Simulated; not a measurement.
# SeYb2, PBE: a self-consistent calculation at fixed positions

Program: an electronic-structure code (development build), plane waves with its own PAW datasets. The cell is a known structure type with other elements put in, at an estimated volume. It was generated, and needn't be a real material.

## Input

Lengths are in Å, energies in eV and positions fractional. Keys for the starting density, mixing and convergence are left out.

```yaml
crystal:
  lattice:
    - [0.0, 3.374367, 3.374367]
    - [3.374367, 0.0, 3.374367]
    - [3.374367, 3.374367, 0.0]
  atoms:
    - { symbol: Se, position: [0.0, 0.0, 0.0] }
    - { symbol: Yb, position: [0.25, 0.25, 0.25] }
    - { symbol: Yb, position: [0.75, 0.75, 0.75] }
kpoints:
  mp_grid: { grid: [5, 5, 5], shift: [0.0, 0.0, 0.0] }
magnetization:
  spin_polarized: false
scf:
  occupations: { method: fermi_dirac, width: 0.0736 }
  lower_state_search: "off"
hamiltonian:
  pseudopotentials: { kind: paw }
  xc: pbe
basis:
  ecutwfc: 420
```

## Result

- Free energy: -33061.4494 eV per cell, -11020.4831 eV per atom (its zero depends on the PAW datasets)
- Energy extrapolated to zero smearing: -33061.4164 eV per cell
- Valence electrons: 64
- k-points at the start of the run: 10
- Spin: not polarised

Electrons near each atom are the smooth valence density's integral over a sphere (radii in Å: Se 1.40, Yb 1.40). The spheres may overlap, only waves up to 11 Å⁻¹ are summed, and the values aren't ionic charges.

| Atom | Electrons |
|---|---|
| Se 1 | 15.24 |
| Yb 2 | 22.15 |
| Yb 3 | 22.15 |

Long-wave Fourier components of the smooth valence density, as its integral over the cell times exp(-iG·r), in electrons:

| h k l | d, Å | Re | Im |
|---|---|---|---|
| 0 0 1 | 3.896 | 12.4 | 0.00 |
| 0 1 0 | 3.896 | 12.4 | 0.00 |
| 1 0 0 | 3.896 | 12.4 | 0.00 |
| 1 1 1 | 3.896 | 12.4 | 0.00 |
| 0 1 1 | 3.374 | -23.3 | 0.00 |
| 1 0 1 | 3.374 | -23.3 | 0.00 |
| 1 1 0 | 3.374 | -23.3 | 0.00 |
| 0 1 -1 | 2.386 | 37.4 | 0.00 |
| 1 0 -1 | 2.386 | 37.4 | 0.00 |
| 1 1 2 | 2.386 | 37.4 | 0.00 |
| 1 2 1 | 2.386 | 37.4 | 0.00 |
| 1 -1 0 | 2.386 | 37.4 | 0.00 |
| 2 1 1 | 2.386 | 37.4 | 0.00 |
| 0 1 2 | 2.035 | 7.83 | 0.00 |

This state isn't known to be the ground state.
